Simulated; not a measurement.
# Rb2FeMoO6, PBE +U: a self-consistent calculation at fixed positions

Program: an electronic-structure code (development build), plane waves with its own PAW datasets. The cell is a known structure type with other elements put in, then strained and with its atoms displaced. It was generated, and needn't be a real material.

## Input

Lengths are in Å, energies in eV and positions fractional. Keys for the starting density, mixing and convergence are left out.

```yaml
crystal:
  lattice:
    - [0.023207, 4.256825, 4.206852]
    - [4.309824, -0.02888, 4.258939]
    - [4.281922, 4.281011, -0.000978]
  atoms:
    - { symbol: Rb, position: [0.262603, 0.21311, 0.237225] }
    - { symbol: Rb, position: [0.717505, 0.738648, 0.773021] }
    - { symbol: Fe, position: [0.49858, 0.484021, 0.524876] }
    - { symbol: Mo, position: [0.968376, 0.000446, 0.030299] }
    - { symbol: O, position: [0.772359, 0.216271, 0.308428] }
    - { symbol: O, position: [0.191176, 0.77927, 0.2537] }
    - { symbol: O, position: [0.270651, 0.71295, 0.764725] }
    - { symbol: O, position: [0.759164, 0.245204, 0.733895] }
    - { symbol: O, position: [0.227245, 0.232817, 0.802186] }
    - { symbol: O, position: [0.805369, 0.727418, 0.225073] }
kpoints:
  mp_grid: { grid: [4, 4, 4], shift: [0.5, 0.0, 0.0] }
magnetization:
  spin_polarized: true
  magnetic_field: 304.96
scf:
  occupations: { method: fermi_dirac, width: 0.0743 }
hamiltonian:
  pseudopotentials: { kind: paw }
  xc: pbe
  hubbard:
    projectors: atomic
    sites:
      - { species: Fe, l: d, u_eff: 5.59 }
      - { species: Mo, l: d, u_eff: 2.8 }
basis:
  ecutwfc: 420
```

## Result

- Free energy: -19367.6190 eV per cell, -1936.7619 eV per atom (its zero depends on the PAW datasets)
- Energy extrapolated to zero smearing: -19367.5755 eV per cell
- Valence electrons: 84
- k-points at the start of the run: 32
- Spin: collinear
- Total spin moment of the cell: about 6.0 μB

Electrons near each atom are the smooth valence density's integral over a sphere (radii in Å: Rb 1.40, Fe 1.40, Mo 1.40, O 0.95). The spheres may overlap, only waves up to 11 Å⁻¹ are summed, and the values aren't ionic charges. The spin moments are the program's own, from other spheres that don't overlap.

| Atom | Electrons | Spin moment, μB |
|---|---|---|
| Rb 1 | 7.52 | 0.00 |
| Rb 2 | 7.50 | 0.00 |
| Fe 3 | 15.05 | 3.87 |
| Mo 4 | 12.78 | -0.07 |
| O 5 | 5.53 | 0.25 |
| O 6 | 5.57 | 0.17 |
| O 7 | 5.49 | 0.49 |
| O 8 | 5.53 | 0.31 |
| O 9 | 5.52 | 0.34 |
| O 10 | 5.60 | 0.09 |

Long-wave Fourier components of the smooth valence density, as its integral over the cell times exp(-iG·r), in electrons:

| h k l | d, Å | Re | Im |
|---|---|---|---|
| 0 1 0 | 4.969 | -0.90 | -1.43 |
| 0 0 1 | 4.926 | -0.99 | 0.20 |
| 1 1 1 | 4.924 | -4.85 | 0.89 |
| 1 0 0 | 4.888 | 0.07 | 1.92 |
| 0 1 1 | 4.284 | 21.0 | -3.94 |
| 1 0 1 | 4.283 | 20.6 | -9.95 |
| 1 1 0 | 4.233 | 21.5 | 2.33 |
| 1 -1 0 | 3.030 | 18.4 | -1.06 |
| 0 1 -1 | 3.030 | 17.0 | 8.99 |
| 1 2 1 | 3.029 | 17.7 | 2.46 |
| 1 1 2 | 3.027 | 18.2 | -2.04 |
| 1 0 -1 | 2.993 | 17.6 | 5.77 |
| 2 1 1 | 2.992 | 18.0 | -0.28 |
| 0 2 1 | 2.593 | -4.34 | -2.50 |

This state isn't known to be the ground state.
